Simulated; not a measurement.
# Sm2O6Al2, PBE +U: a self-consistent calculation at fixed positions

Program: an electronic-structure code (development build), plane waves with its own PAW datasets. The cell is a known structure type with other elements put in, at an estimated volume. It was generated, and needn't be a real material.

## Input

Lengths are in Å, energies in eV and positions fractional. Keys for the starting density, mixing and convergence are left out.

```yaml
crystal:
  lattice:
    - [2.66513465, 1.53871822, 4.33276577]
    - [-2.66513465, 1.53871822, 4.33276577]
    - [0.0, -3.07742741, 4.33276577]
  atoms:
    - { symbol: Sm, position: [0.25, 0.25, 0.25], spin: 5.0 }
    - { symbol: Sm, position: [0.75, 0.75, 0.75], spin: 5.0 }
    - { symbol: O, position: [0.7887, 0.7113, 0.25] }
    - { symbol: O, position: [0.25, 0.7887, 0.7113] }
    - { symbol: O, position: [0.7113, 0.25, 0.7887] }
    - { symbol: O, position: [0.2113, 0.2887, 0.75] }
    - { symbol: O, position: [0.75, 0.2113, 0.2887] }
    - { symbol: O, position: [0.2887, 0.75, 0.2113] }
    - { symbol: Al, position: [0.0, 0.0, 0.0] }
    - { symbol: Al, position: [0.5, 0.5, 0.5] }
kpoints:
  mp_grid: { grid: [4, 4, 4], shift: [0.5, 0.5, 0.5] }
magnetization:
  spin_polarized: true
scf:
  occupations: { method: cold, width: 0.2489 }
hamiltonian:
  pseudopotentials: { kind: paw }
  xc: pbe
  hubbard: { projectors: atomic, sites: [{ species: Sm, l: f, u_eff: 2.72 }] }
basis:
  ecutwfc: 420
```

## Result

- Free energy: -20983.3197 eV per cell, -2098.3320 eV per atom (its zero depends on the PAW datasets)
- Energy extrapolated to zero smearing: -20983.3197 eV per cell
- Valence electrons: 74
- k-points at the start of the run: 32 (the crystal's symmetry wasn't imposed)
- Spin: collinear
- Total spin moment of the cell: about 10.0 μB

Electrons near each atom are the smooth valence density's integral over a sphere (radii in Å: Sm 1.40, O 0.95, Al 1.40). The spheres may overlap, only waves up to 11 Å⁻¹ are summed, and the values aren't ionic charges. The spin moments are the program's own, from other spheres that don't overlap.

| Atom | Electrons | Spin moment, μB |
|---|---|---|
| Sm 1 | 13.55 | 4.98 |
| Sm 2 | 13.55 | 4.98 |
| O 3 | 5.80 | -0.04 |
| O 4 | 5.80 | -0.04 |
| O 5 | 5.80 | -0.04 |
| O 6 | 5.80 | -0.04 |
| O 7 | 5.80 | -0.04 |
| O 8 | 5.80 | -0.04 |
| Al 9 | 4.07 | 0.00 |
| Al 10 | 4.07 | 0.00 |

Long-wave Fourier components of the smooth valence density, as the integral over the cell of the density times exp(-iG·r), in electrons:

| h k l | d, Å | Re | Im |
|---|---|---|---|
| 1 1 0 | 3.763 | -9.24 | 0.00 |
| 0 1 1 | 3.763 | -9.25 | 0.01 |
| 1 0 1 | 3.763 | -9.24 | 0.00 |
| 1 -1 0 | 2.665 | 6.85 | 0.01 |
| 0 1 -1 | 2.665 | 6.87 | 0.00 |
| 1 0 -1 | 2.665 | 6.85 | 0.01 |
| 1 2 1 | 2.657 | 7.80 | 0.00 |
| 2 1 1 | 2.657 | 7.82 | 0.01 |
| 1 1 2 | 2.657 | 7.80 | 0.00 |
| 0 2 1 | 2.270 | -6.86 | 0.00 |
| 2 0 1 | 2.270 | 6.86 | 0.00 |
| 1 2 0 | 2.270 | 6.87 | 0.00 |
| 2 1 0 | 2.270 | -6.86 | 0.00 |
| 0 1 2 | 2.270 | 6.86 | 0.00 |

This state isn't known to be the ground state. An open f shell has many self-consistent states, and a run often ends in a higher one.
